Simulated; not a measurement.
# ReAg2Cl6, a composed functional: a self-consistent calculation at fixed positions

Program: an electronic-structure code (development build), plane waves with its own PAW datasets. The cell matches entry 4508861 of the Crystallography Open Database, at 1.022 times its volume per atom.

## Input

Lengths are in Å, energies in eV and positions fractional. Keys for the starting density, mixing and convergence are left out.

```yaml
crystal:
  lattice:
    - [6.620128, 0.0, 0.0]
    - [-3.310064, 5.733204, 0.0]
    - [-3.310064, 1.911068, 5.61673]
  atoms:
    - { symbol: Re, position: [0.5, 0.5, 0.5001] }
    - { symbol: Ag, position: [0.7657, 0.2343, 0.297] }
    - { symbol: Ag, position: [0.2343, 0.7657, 0.703] }
    - { symbol: Cl, position: [0.37217, 0.26833, 0.25641] }
    - { symbol: Cl, position: [0.73167, 0.84743, 0.25641] }
    - { symbol: Cl, position: [0.15257, 0.62783, 0.25641] }
    - { symbol: Cl, position: [0.62783, 0.73167, 0.74359] }
    - { symbol: Cl, position: [0.26833, 0.15257, 0.74359] }
    - { symbol: Cl, position: [0.84743, 0.37217, 0.74359] }
kpoints:
  mp_grid: { grid: [2, 2, 2], shift: [0, 0, 0] }
magnetization:
  spin_polarized: false
scf:
  occupations: { method: fermi_dirac, width: 0.0282 }
hamiltonian:
  pseudopotentials: { kind: paw }
  xc:
    exchange: pbe
    correlation: pbe
    exx: { coeff: 0.156, omega: 0.188 }
basis:
  ecutwfc: 420
```

## Result

The hybrid ran on the mesh above. Its free energy and density were then corrected to a 4×4×3 mesh, by adding the change that a PBE run showed between the two meshes.

- Free energy: -32537.2756 eV per cell, -3615.2528 eV per atom (its zero depends on the PAW datasets)
- Valence electrons: 95
- k-points at the start of the run: 8
- Spin: not polarised

Electrons near each atom are the smooth valence density's integral over a sphere (radii in Å: Re 1.40, Ag 1.40, Cl 1.28). The spheres may overlap, only waves up to 11 Å⁻¹ are summed, and the values aren't ionic charges.

| Atom | Electrons |
|---|---|
| Re 1 | 13.58 |
| Ag 2 | 17.86 |
| Ag 3 | 17.86 |
| Cl 4 | 6.25 |
| Cl 5 | 6.25 |
| Cl 6 | 6.24 |
| Cl 7 | 6.25 |
| Cl 8 | 6.25 |
| Cl 9 | 6.24 |

Long-wave Fourier components of the smooth valence density, as its integral over the cell times exp(-iG·r), in electrons:

| h k l | d, Å | Re | Im |
|---|---|---|---|
| 0 0 1 | 5.617 | -23.3 | 0.01 |
| 0 1 0 | 5.428 | -11.5 | 0.00 |
| 1 0 0 | 5.428 | -11.5 | 0.00 |
| 1 -1 -1 | 5.428 | -11.5 | -0.01 |
| 0 1 1 | 4.740 | -13.9 | -0.01 |
| 1 0 -1 | 4.740 | -13.9 | 0.01 |
| 1 -1 0 | 4.740 | -13.9 | 0.00 |
| 0 1 -1 | 3.395 | 30.0 | 0.01 |
| 1 0 1 | 3.395 | 30.0 | -0.01 |
| 1 -1 -2 | 3.395 | 30.0 | 0.01 |
| 1 1 0 | 3.310 | 25.4 | 0.00 |
| 1 -2 -1 | 3.310 | 25.4 | 0.01 |
| 2 -1 -1 | 3.310 | 25.4 | 0.01 |
| 0 1 2 | 2.905 | 5.15 | 0.01 |

This state isn't known to be the ground state.
